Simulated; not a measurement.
# Tb2S4Rb2, PBE +U: a self-consistent calculation at fixed positions

Program: an electronic-structure code (development build), plane waves with its own PAW datasets. The cell is strained, with displaced atoms. It was generated, and needn't be a real material.

## Input

Lengths are in Å, energies in eV and positions fractional. Keys for the starting density, mixing and convergence are left out.

```yaml
crystal:
  lattice:
    - [6.15889, 3.58702, 0.026078]
    - [-2.039219, 3.563214, 0.00684]
    - [-2.028115, 1.208905, 7.651864]
  atoms:
    - { symbol: Tb, position: [0.250443, 0.183727, 0.54821] }
    - { symbol: Tb, position: [0.768848, 0.885346, 0.46045] }
    - { symbol: S, position: [0.125815, 0.68651, 0.658553] }
    - { symbol: S, position: [0.599769, 0.19093, 0.669936] }
    - { symbol: S, position: [0.368904, 0.782237, 0.331008] }
    - { symbol: S, position: [0.874966, 0.457471, 0.313861] }
    - { symbol: Rb, position: [0.036203, 0.925968, 0.991297] }
    - { symbol: Rb, position: [0.512066, 0.510471, 0.003944] }
kpoints:
  mp_grid: { grid: [3, 5, 3], shift: [0.0, 0.0, 0.0] }
magnetization:
  spin_polarized: true
scf:
  occupations: { method: fermi_dirac, width: 0.0622 }
hamiltonian:
  pseudopotentials: { kind: paw }
  xc: pbe
  hubbard:
    projectors: all-electron-ortho-atomic
    sites: [{ species: Tb, l: f, u_eff: 4.12 }]
basis:
  ecutwfc: 420
```

## Result

- Free energy: -30041.6814 eV per cell, -3755.2102 eV per atom (its zero depends on the PAW datasets)
- Energy extrapolated to zero smearing: -30041.6814 eV per cell
- Valence electrons: 80
- k-points at the start of the run: 23
- Spin: collinear
- Total spin moment of the cell: about 0.0 μB

Electrons near each atom are the smooth valence density's integral over a sphere (radii in Å: Tb 1.40, S 1.32, Rb 1.40). The spheres may overlap, only waves up to 11 Å⁻¹ are summed, and the values aren't ionic charges. The spin moments are the program's own, from other spheres that don't overlap.

| Atom | Electrons | Spin moment, μB |
|---|---|---|
| Tb 1 | 17.00 | -5.85 |
| Tb 2 | 16.76 | 5.93 |
| S 3 | 5.66 | 0.01 |
| S 4 | 5.38 | 0.00 |
| S 5 | 5.31 | 0.00 |
| S 6 | 5.50 | -0.01 |
| Rb 7 | 7.47 | 0.00 |
| Rb 8 | 7.47 | 0.00 |

Long-wave Fourier components of the smooth valence density, as its integral over the cell times exp(-iG·r), in electrons:

| h k l | d, Å | Re | Im |
|---|---|---|---|
| 0 0 1 | 7.653 | -28.0 | 0.66 |
| 1 0 0 | 7.051 | 1.21 | -2.09 |
| 1 0 -1 | 5.610 | -10.6 | 0.60 |
| 1 0 1 | 4.844 | 7.03 | -0.94 |
| 0 1 1 | 3.968 | -6.25 | 6.79 |
| 0 1 0 | 3.962 | 12.3 | 2.15 |
| 0 0 2 | 3.826 | 25.2 | -1.67 |
| 1 0 -2 | 3.590 | 14.9 | -2.01 |
| 2 0 0 | 3.525 | -15.1 | 0.29 |
| 1 1 0 | 3.523 | -6.61 | 6.53 |
| 1 -1 -1 | 3.504 | -12.3 | -6.45 |
| 1 1 1 | 3.414 | 19.6 | -5.43 |
| 2 0 -1 | 3.396 | 20.3 | -5.87 |
| 1 -1 0 | 3.389 | 17.8 | -2.84 |

This state isn't known to be the ground state. An open f shell has many self-consistent states, and a run often ends in a higher one.
